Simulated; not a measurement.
# H8Li2B2Hg2La2, a composed functional: a self-consistent calculation at fixed positions

Program: an electronic-structure code (development build), plane waves with its own PAW datasets. The cell is a stack of two films. It was generated, and needn't be a real material.

## Input

Lengths are in Å, energies in eV and positions fractional. Keys for the starting density, mixing and convergence are left out.

```yaml
crystal:
  lattice:
    - [3.861577, -0.070743, 0.097274]
    - [-0.076222, 3.815087, 0.019398]
    - [0.380941, 0.076506, 15.378567]
  atoms:
    - { symbol: H, position: [0.524937, 0.276291, 0.251251] }
    - { symbol: H, position: [0.085627, 0.716715, 0.033679] }
    - { symbol: Li, position: [0.338949, 0.526115, 0.359196] }
    - { symbol: Li, position: [0.3328, 0.517517, 0.14129] }
    - { symbol: B, position: [0.340548, 0.007781, 0.249916] }
    - { symbol: B, position: [0.819499, 0.540552, 0.033296] }
    - { symbol: H, position: [0.158928, 0.995712, 0.316835] }
    - { symbol: H, position: [0.801688, 0.350608, 0.400994] }
    - { symbol: H, position: [0.148359, 0.997701, 0.183699] }
    - { symbol: H, position: [0.80109, 0.349337, 0.100567] }
    - { symbol: H, position: [0.570766, 0.778003, 0.249879] }
    - { symbol: H, position: [0.573848, 0.762779, 0.033019] }
    - { symbol: Hg, position: [0.251765, 0.005769, 0.660037] }
    - { symbol: Hg, position: [0.250234, 0.000887, 0.917182] }
    - { symbol: La, position: [0.747177, 0.507452, 0.530183] }
    - { symbol: La, position: [0.758133, 0.506248, 0.789207] }
kpoints:
  mp_grid: { grid: [5, 5, 2], shift: [0.5, 0.5, 0.0] }
magnetization:
  spin_polarized: false
scf:
  occupations: { method: fermi_dirac }
  lower_state_search: "off"
hamiltonian:
  pseudopotentials: { kind: paw }
  xc: { exchange: { rpw86: 0.68, pbe: 0.32 }, correlation: pbe }
basis:
  ecutwfc: 420
```

## Result

- Free energy: -41172.1210 eV per cell, -2573.2576 eV per atom (its zero depends on the PAW datasets)
- Energy extrapolated to zero smearing: -41172.0453 eV per cell
- Valence electrons: 82
- k-points at the start of the run: 26
- Spin: not polarised

Electrons near each atom are the smooth valence density's integral over a sphere (radii in Å: H 0.66, Li 1.40, B 1.15, Hg 1.40, La 1.40). The spheres may overlap, only waves up to 11 Å⁻¹ are summed, and the values aren't ionic charges.

| Atom | Electrons |
|---|---|
| H 1 | 0.79 |
| H 2 | 0.81 |
| Li 3 | 2.62 |
| Li 4 | 2.66 |
| B 5 | 3.49 |
| B 6 | 3.09 |
| H 7 | 0.79 |
| H 8 | 0.68 |
| H 9 | 0.74 |
| H 10 | 0.76 |
| H 11 | 0.75 |
| H 12 | 0.74 |
| Hg 13 | 18.66 |
| Hg 14 | 18.55 |
| La 15 | 8.24 |
| La 16 | 8.18 |

Long-wave Fourier components of the smooth valence density, as its integral over the cell times exp(-iG·r), in electrons:

| h k l | d, Å | Re | Im |
|---|---|---|---|
| 0 0 1 | 15.363 | 3.53 | 25.1 |
| 0 0 2 | 7.682 | -0.31 | -1.69 |
| 0 0 3 | 5.121 | 9.03 | 15.9 |
| 1 0 0 | 3.856 | -2.52 | -21.2 |
| 0 0 4 | 3.841 | -8.97 | 13.1 |
| 0 1 0 | 3.813 | 15.0 | 0.96 |
| 1 0 1 | 3.785 | 10.6 | -4.31 |
| 0 1 1 | 3.711 | 7.21 | 16.0 |
| 1 0 -1 | 3.696 | -8.60 | -10.1 |
| 0 1 -1 | 3.691 | 6.73 | -12.0 |
| 1 0 2 | 3.518 | 2.26 | 3.57 |
| 0 1 2 | 3.431 | -2.67 | 1.08 |
| 0 1 -2 | 3.400 | -3.58 | 1.88 |
| 1 0 -2 | 3.379 | 3.30 | 3.60 |

This state isn't known to be the ground state.
